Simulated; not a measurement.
# RhBr3, a composed functional: a self-consistent calculation at fixed positions

Program: an electronic-structure code (development build), plane waves with its own PAW datasets. The system is an isolated atom, molecule or cluster in a periodic box.

## Input

Lengths are in Å, energies in eV and positions fractional. Keys for the starting density, mixing and convergence are left out.

```yaml
crystal:
  lattice:
    - [12.40845, 0.0, 0.0]
    - [0.0, 12.40845, 0.0]
    - [0.0, 0.0, 12.40845]
  atoms:
    - { symbol: Rh, position: [0.5, 0.5, 0.5], spin: 1 }
    - { symbol: Br, position: [0.694231268, 0.5, 0.579793471] }
    - { symbol: Br, position: [0.402884366, 0.668209213, 0.579793471] }
    - { symbol: Br, position: [0.402884366, 0.331790787, 0.579793471] }
kpoints:
  mp_grid: { grid: [1, 1, 1], shift: [0, 0, 0] }
magnetization:
  spin_polarized: true
scf:
  occupations: { method: gaussian, width: 0.0931 }
hamiltonian:
  pseudopotentials: { kind: paw }
  xc: { preset: r2scan0, exx: 0.332 }
basis:
  ecutwfc: 500
```

## Result

- Free energy: -14788.3405 eV per cell, -3697.0851 eV per atom (its zero depends on the PAW datasets)
- Valence electrons: 38
- k-points at the start of the run: 1
- Spin: collinear
- Total spin moment of the cell: about 4.0 μB

Electrons near each atom are the smooth valence density's integral over a sphere (radii in Å: Rh 1.40, Br 1.40). The spheres may overlap, only waves up to 11 Å⁻¹ are summed, and the values aren't ionic charges. The spin moments are the program's own, from other spheres that don't overlap.

| Atom | Electrons | Spin moment, μB |
|---|---|---|
| Rh 1 | 15.44 | 2.45 |
| Br 2 | 5.95 | 0.34 |
| Br 3 | 5.95 | 0.34 |
| Br 4 | 5.95 | 0.34 |

Long-wave Fourier components of the smooth valence density, as its integral over the cell times exp(-iG·r), in electrons:

| h k l | d, Å | Re | Im |
|---|---|---|---|
| 0 0 1 | 12.409 | -33.9 | 9.81 |
| 0 1 0 | 12.409 | -29.5 | 0.00 |
| 1 0 0 | 12.409 | -29.5 | -1.37 |
| 0 1 1 | 8.774 | 26.7 | -6.22 |
| 0 1 -1 | 8.774 | 26.7 | 6.22 |
| 1 0 1 | 8.774 | 27.4 | -5.07 |
| 1 0 -1 | 8.774 | 26.1 | 7.36 |
| 1 1 0 | 8.774 | 23.0 | -2.37 |
| 1 -1 0 | 8.774 | 23.0 | -2.37 |
| 1 1 1 | 7.164 | -20.2 | 5.46 |
| 1 1 -1 | 7.164 | -22.3 | -1.52 |
| 1 -1 1 | 7.164 | -20.2 | 5.46 |
| 1 -1 -1 | 7.164 | -22.3 | -1.52 |
| 0 0 2 | 6.204 | 24.1 | -14.6 |

This state isn't known to be the ground state.
